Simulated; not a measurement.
# Cu8Ba8Bi8, r2SCAN: a self-consistent calculation at fixed positions

Program: an electronic-structure code (development build), plane waves with its own PAW datasets. The cell is a crystal's, with a point defect. It was generated, and needn't be a real material.

## Input

Lengths are in Å, energies in eV and positions fractional. Keys for the starting density, mixing and convergence are left out.

```yaml
crystal:
  lattice:
    - [7.154552, 4.115564, -0.130665]
    - [-4.830549, 8.336519, 0.155342]
    - [4.576886, 0.032656, 9.27603]
  atoms:
    - { symbol: Cu, position: [0.270484, 0.192908, 0.75275] }
    - { symbol: Cu, position: [0.286681, 0.687854, 0.747445] }
    - { symbol: Cu, position: [0.781083, 0.428731, 0.760539] }
    - { symbol: Cu, position: [0.795178, 0.950698, 0.758358] }
    - { symbol: Cu, position: [0.195511, 0.070097, 0.263745] }
    - { symbol: Cu, position: [0.211738, 0.570471, 0.253542] }
    - { symbol: Cu, position: [0.717933, 0.303748, 0.253197] }
    - { symbol: Ba, position: [0.694608, 0.828932, 0.255108] }
    - { symbol: Bi, position: [0.056302, 0.314273, 0.244022] }
    - { symbol: Bi, position: [0.033265, 0.807898, 0.249504] }
    - { symbol: Bi, position: [0.532158, 0.077625, 0.246255] }
    - { symbol: Bi, position: [0.55451, 0.550883, 0.251663] }
    - { symbol: Bi, position: [0.472611, 0.414796, 0.745453] }
    - { symbol: Bi, position: [0.475196, 0.928511, 0.730814] }
    - { symbol: Bi, position: [0.959324, 0.190787, 0.765446] }
    - { symbol: Bi, position: [0.967845, 0.680647, 0.735218] }
    - { symbol: Ba, position: [0.992223, 0.000932, 0.030487] }
    - { symbol: Ba, position: [0.007354, 0.506258, 0.013733] }
    - { symbol: Ba, position: [0.481867, 0.256105, 0.017497] }
    - { symbol: Ba, position: [0.508991, 0.754168, 0.98409] }
    - { symbol: Ba, position: [0.244346, 0.36642, 0.50265] }
    - { symbol: Cu, position: [0.25655, 0.845757, 0.49343] }
    - { symbol: Ba, position: [0.750618, 0.125666, 0.512988] }
    - { symbol: Ba, position: [0.724215, 0.650854, 0.503448] }
kpoints:
  mp_grid: { grid: [3, 2, 2], shift: [0.0, 0.5, 0.0] }
magnetization:
  spin_polarized: false
scf:
  occupations: { method: fermi_dirac }
  lower_state_search: "off"
hamiltonian:
  pseudopotentials: { kind: paw }
  xc: r2scan
basis:
  ecutwfc: 500
```

## Result

- Free energy: -200061.3035 eV per cell, -8335.8876 eV per atom (its zero depends on the PAW datasets)
- Energy extrapolated to zero smearing: -200061.2675 eV per cell
- Valence electrons: 352
- k-points at the start of the run: 6
- Spin: not polarised

Electrons near each atom are the smooth valence density's integral over a sphere (radii in Å: Cu 1.40, Ba 1.40, Bi 1.40). The spheres may overlap, only waves up to 11 Å⁻¹ are summed, and the values aren't ionic charges.

| Atom | Electrons |
|---|---|
| Cu 1 | 18.40 |
| Cu 2 | 18.30 |
| Cu 3 | 18.38 |
| Cu 4 | 18.33 |
| Cu 5 | 18.36 |
| Cu 6 | 18.30 |
| Cu 7 | 18.39 |
| Ba 8 | 7.75 |
| Bi 9 | 13.02 |
| Bi 10 | 13.12 |
| Bi 11 | 13.16 |
| Bi 12 | 13.08 |
| Bi 13 | 13.04 |
| Bi 14 | 12.98 |
| Bi 15 | 13.02 |
| Bi 16 | 12.92 |
| Ba 17 | 7.38 |
| Ba 18 | 7.38 |
| Ba 19 | 7.38 |
| Ba 20 | 7.35 |
| Ba 21 | 7.35 |
| Cu 22 | 17.89 |
| Ba 23 | 7.38 |
| Ba 24 | 7.39 |

Long-wave Fourier components of the smooth valence density, as the integral over the cell of the density times exp(-iG·r), in electrons:

| h k l | d, Å | Re | Im |
|---|---|---|---|
| 0 1 0 | 9.402 | 2.31 | -5.76 |
| 0 0 1 | 9.373 | -11.7 | 7.27 |
| 1 0 0 | 7.642 | 3.98 | -18.7 |
| 0 1 -1 | 7.511 | 1.52 | -15.9 |
| 1 0 1 | 7.465 | -8.05 | 8.98 |
| 1 1 0 | 6.176 | 21.2 | -4.53 |
| 1 -1 1 | 6.142 | -0.08 | 11.3 |
| 0 1 1 | 6.012 | -15.7 | -10.3 |
| 1 -1 0 | 5.711 | -15.6 | -6.33 |
| 1 1 1 | 5.589 | -7.90 | -1.83 |
| 1 0 -1 | 5.059 | 16.0 | 17.9 |
| 1 0 2 | 4.907 | -7.38 | -0.70 |
| 1 1 -1 | 4.812 | -8.96 | 15.3 |
| 1 -1 2 | 4.707 | -1.15 | 4.70 |

This state isn't known to be the ground state.
